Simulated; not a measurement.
# Fe2Yb2Ge2SmOs2Si2, PBE: a self-consistent calculation at fixed positions

Program: an electronic-structure code (development build), plane waves with its own PAW datasets. The cell is a stack of two films. It was generated, and needn't be a real material.

## Input

Lengths are in Å, energies in eV and positions fractional. Keys for the starting density, mixing and convergence are left out.

```yaml
crystal:
  lattice:
    - [3.998968, -0.009046, 0.009788]
    - [2.011549, -5.355896, -0.005004]
    - [0.023454, 0.017781, 9.620584]
  atoms:
    - { symbol: Fe, position: [0.410378, 0.5673, 0.432022] }
    - { symbol: Fe, position: [0.220109, 0.874177, 0.101061] }
    - { symbol: Yb, position: [0.689488, 0.998513, 0.34981] }
    - { symbol: Yb, position: [0.914893, 0.496564, 0.168275] }
    - { symbol: Ge, position: [0.596045, 0.118553, 0.068339] }
    - { symbol: Ge, position: [0.93365, 0.319745, 0.451541] }
    - { symbol: Sm, position: [0.168638, 0.703294, 0.678904] }
    - { symbol: Os, position: [0.827229, 0.26037, 0.761906] }
    - { symbol: Os, position: [0.403218, 0.134071, 0.602355] }
    - { symbol: Si, position: [0.368384, 0.064863, 0.825687] }
    - { symbol: Si, position: [0.616344, 0.621962, 0.940212] }
kpoints:
  mp_grid: { grid: [5, 4, 2], shift: [0.5, 0.5, 0.5] }
magnetization:
  spin_polarized: false
scf:
  occupations: { method: fermi_dirac }
  lower_state_search: "off"
hamiltonian:
  pseudopotentials: { kind: paw }
  xc: pbe
basis:
  ecutwfc: 420
```

## Result

- Free energy: -77418.3526 eV per cell, -7038.0321 eV per atom (its zero depends on the PAW datasets)
- Energy extrapolated to zero smearing: -77417.8130 eV per cell
- Valence electrons: 164
- k-points at the start of the run: 20
- Spin: not polarised

Electrons near each atom are the smooth valence density's integral over a sphere (radii in Å: Fe 1.40, Yb 1.40, Ge 1.40, Sm 1.40, Os 1.40, Si 1.40). The spheres may overlap, only waves up to 11 Å⁻¹ are summed, and the values aren't ionic charges.

| Atom | Electrons |
|---|---|
| Fe 1 | 15.83 |
| Fe 2 | 15.72 |
| Yb 3 | 22.27 |
| Yb 4 | 22.18 |
| Ge 5 | 13.04 |
| Ge 6 | 13.60 |
| Sm 7 | 13.84 |
| Os 8 | 15.12 |
| Os 9 | 15.25 |
| Si 10 | 4.34 |
| Si 11 | 3.46 |

Long-wave Fourier components of the smooth valence density, as its integral over the cell times exp(-iG·r), in electrons:

| h k l | d, Å | Re | Im |
|---|---|---|---|
| 0 0 1 | 9.620 | -16.9 | -21.7 |
| 0 1 0 | 5.351 | 5.64 | -13.7 |
| 0 0 2 | 4.810 | -2.27 | -19.2 |
| 0 1 -1 | 4.684 | -4.99 | 7.08 |
| 0 1 1 | 4.669 | 13.8 | 9.04 |
| 1 1 0 | 3.752 | 2.56 | 3.36 |
| 1 0 0 | 3.740 | 0.19 | 11.8 |
| 0 1 -2 | 3.584 | -2.71 | -5.72 |
| 0 1 2 | 3.571 | 8.42 | -0.18 |
| 1 1 1 | 3.499 | -1.33 | 6.85 |
| 1 0 1 | 3.493 | 27.5 | 0.43 |
| 1 1 -1 | 3.491 | -4.52 | -25.5 |
| 1 0 -1 | 3.479 | -8.42 | 3.47 |
| 0 0 3 | 3.207 | -2.04 | -46.5 |

This state isn't known to be the ground state.
